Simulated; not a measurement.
# PaNa3F8, a composed functional: a self-consistent calculation at fixed positions

Program: an electronic-structure code (development build), plane waves with its own PAW datasets. The cell is strained, with displaced atoms. It was generated, and needn't be a real material.

## Input

Lengths are in Å, energies in eV and positions fractional. Keys for the starting density, mixing and convergence are left out.

```yaml
crystal:
  lattice:
    - [-0.009361, 5.529095, 0.005446]
    - [5.536511, -0.009361, -0.006499]
    - [2.770053, 2.754439, -5.487485]
  atoms:
    - { symbol: Pa, position: [0.032235, 0.009319, 0.993815] }
    - { symbol: Na, position: [0.261075, 0.785972, 0.457328] }
    - { symbol: Na, position: [0.749976, 0.220534, 0.517916] }
    - { symbol: Na, position: [0.473552, 0.49424, 0.045557] }
    - { symbol: F, position: [0.33049, 0.374628, 0.765331] }
    - { symbol: F, position: [0.349689, 0.850833, 0.789558] }
    - { symbol: F, position: [0.896532, 0.911227, 0.733279] }
    - { symbol: F, position: [0.837095, 0.358588, 0.75879] }
    - { symbol: F, position: [0.624758, 0.138608, 0.209006] }
    - { symbol: F, position: [0.686456, 0.605315, 0.257671] }
    - { symbol: F, position: [0.088196, 0.661501, 0.232] }
    - { symbol: F, position: [0.115927, 0.163097, 0.222192] }
kpoints:
  mp_grid: { grid: [4, 4, 4], shift: [0.5, 0.0, 0.5] }
magnetization:
  spin_polarized: false
scf:
  occupations: { method: fermi_dirac, width: 0.0712 }
  lower_state_search: "off"
hamiltonian:
  pseudopotentials: { kind: paw }
  xc: { exchange: { b88: 0.31, slater: 0.69 }, correlation: lyp }
basis:
  ecutwfc: 420
```

## Result

- Free energy: -24077.6508 eV per cell, -2006.4709 eV per atom (its zero depends on the PAW datasets)
- Energy extrapolated to zero smearing: -24077.6508 eV per cell
- Valence electrons: 96
- k-points at the start of the run: 32
- Spin: not polarised

Electrons near each atom are the smooth valence density's integral over a sphere (radii in Å: Pa 1.40, Na 1.40, F 0.96). The spheres may overlap, only waves up to 11 Å⁻¹ are summed, and the values aren't ionic charges.

| Atom | Electrons |
|---|---|
| Pa 1 | 9.69 |
| Na 2 | 8.29 |
| Na 3 | 8.46 |
| Na 4 | 8.41 |
| F 5 | 6.68 |
| F 6 | 6.68 |
| F 7 | 6.65 |
| F 8 | 6.63 |
| F 9 | 6.66 |
| F 10 | 6.66 |
| F 11 | 6.74 |
| F 12 | 6.69 |

Long-wave Fourier components of the smooth valence density, as its integral over the cell times exp(-iG·r), in electrons:

| h k l | d, Å | Re | Im |
|---|---|---|---|
| 0 0 1 | 5.487 | 6.14 | -2.94 |
| 0 1 1 | 4.948 | 1.99 | 1.82 |
| 1 0 0 | 4.942 | 4.74 | -1.31 |
| 0 1 0 | 4.938 | 3.30 | -2.88 |
| 1 0 1 | 4.934 | 0.88 | -4.15 |
| 1 -1 0 | 3.919 | -1.19 | -2.94 |
| 1 1 1 | 3.906 | -0.64 | 3.85 |
| 1 -1 -1 | 3.194 | 27.2 | 0.50 |
| 1 -1 1 | 3.184 | 16.1 | -0.65 |
| 1 1 2 | 3.182 | 28.9 | -1.95 |
| 1 1 0 | 3.182 | 26.9 | -0.48 |
| 0 1 2 | 3.055 | -5.47 | 1.68 |
| 1 0 -1 | 3.054 | -2.89 | -5.12 |
| 0 1 -1 | 3.049 | -6.07 | -4.89 |

This state isn't known to be the ground state.
